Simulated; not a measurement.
# Tl4Os2, revPBE: a self-consistent calculation at fixed positions

Program: an electronic-structure code (development build), plane waves with its own PAW datasets. The cell is a known structure type with other elements put in, then strained and with its atoms displaced. It was generated, and needn't be a real material.

## Input

Lengths are in Å, energies in eV and positions fractional. Keys for the starting density, mixing and convergence are left out.

```yaml
crystal:
  lattice:
    - [6.219884, -0.001329, -0.048705]
    - [-0.001329, 5.860441, -0.009232]
    - [-0.034446, -0.006529, 4.155474]
  atoms:
    - { symbol: Tl, position: [0.28419, 0.336452, 0.033436] }
    - { symbol: Tl, position: [0.233555, 0.814407, 0.476514] }
    - { symbol: Tl, position: [0.684074, 0.696701, 0.947148] }
    - { symbol: Tl, position: [0.797133, 0.17646, 0.516839] }
    - { symbol: Os, position: [0.979395, 0.986928, 0.018459] }
    - { symbol: Os, position: [0.515331, 0.475766, 0.527006] }
kpoints:
  mp_grid: { grid: [3, 3, 4], shift: [0.5, 0.5, 0.0] }
magnetization:
  spin_polarized: false
scf:
  occupations: { method: fermi_dirac, width: 0.1475 }
  lower_state_search: "off"
hamiltonian:
  pseudopotentials: { kind: paw }
  xc: revpbe
basis:
  ecutwfc: 420
```

## Result

- Free energy: -68599.5902 eV per cell, -11433.2650 eV per atom (its zero depends on the PAW datasets)
- Energy extrapolated to zero smearing: -68599.4276 eV per cell
- Valence electrons: 84
- k-points at the start of the run: 19
- Spin: not polarised

Electrons near each atom are the smooth valence density's integral over a sphere (radii in Å: Tl 1.40, Os 1.40). The spheres may overlap, only waves up to 11 Å⁻¹ are summed, and the values aren't ionic charges.

| Atom | Electrons |
|---|---|
| Tl 1 | 11.42 |
| Tl 2 | 11.39 |
| Tl 3 | 11.61 |
| Tl 4 | 11.57 |
| Os 5 | 14.94 |
| Os 6 | 15.13 |

Long-wave Fourier components of the smooth valence density, as its integral over the cell times exp(-iG·r), in electrons:

| h k l | d, Å | Re | Im |
|---|---|---|---|
| 1 0 0 | 6.219 | -2.46 | 2.07 |
| 0 1 0 | 5.860 | 0.04 | 0.25 |
| 1 -1 0 | 4.266 | 26.9 | 3.19 |
| 1 1 0 | 4.264 | 28.3 | 2.04 |
| 0 0 1 | 4.155 | -0.47 | 1.33 |
| 1 0 -1 | 3.481 | 18.8 | 3.51 |
| 1 0 1 | 3.429 | 6.80 | -3.63 |
| 0 1 -1 | 3.395 | 8.98 | 5.66 |
| 0 1 1 | 3.385 | 5.73 | -0.40 |
| 2 0 0 | 3.110 | -5.98 | 0.86 |
| 1 1 -1 | 2.996 | -25.2 | 2.83 |
| 1 -1 -1 | 2.990 | 24.2 | 2.24 |
| 1 -1 1 | 2.964 | 23.5 | 5.56 |
| 1 1 1 | 2.956 | -20.4 | 2.17 |

This state isn't known to be the ground state.
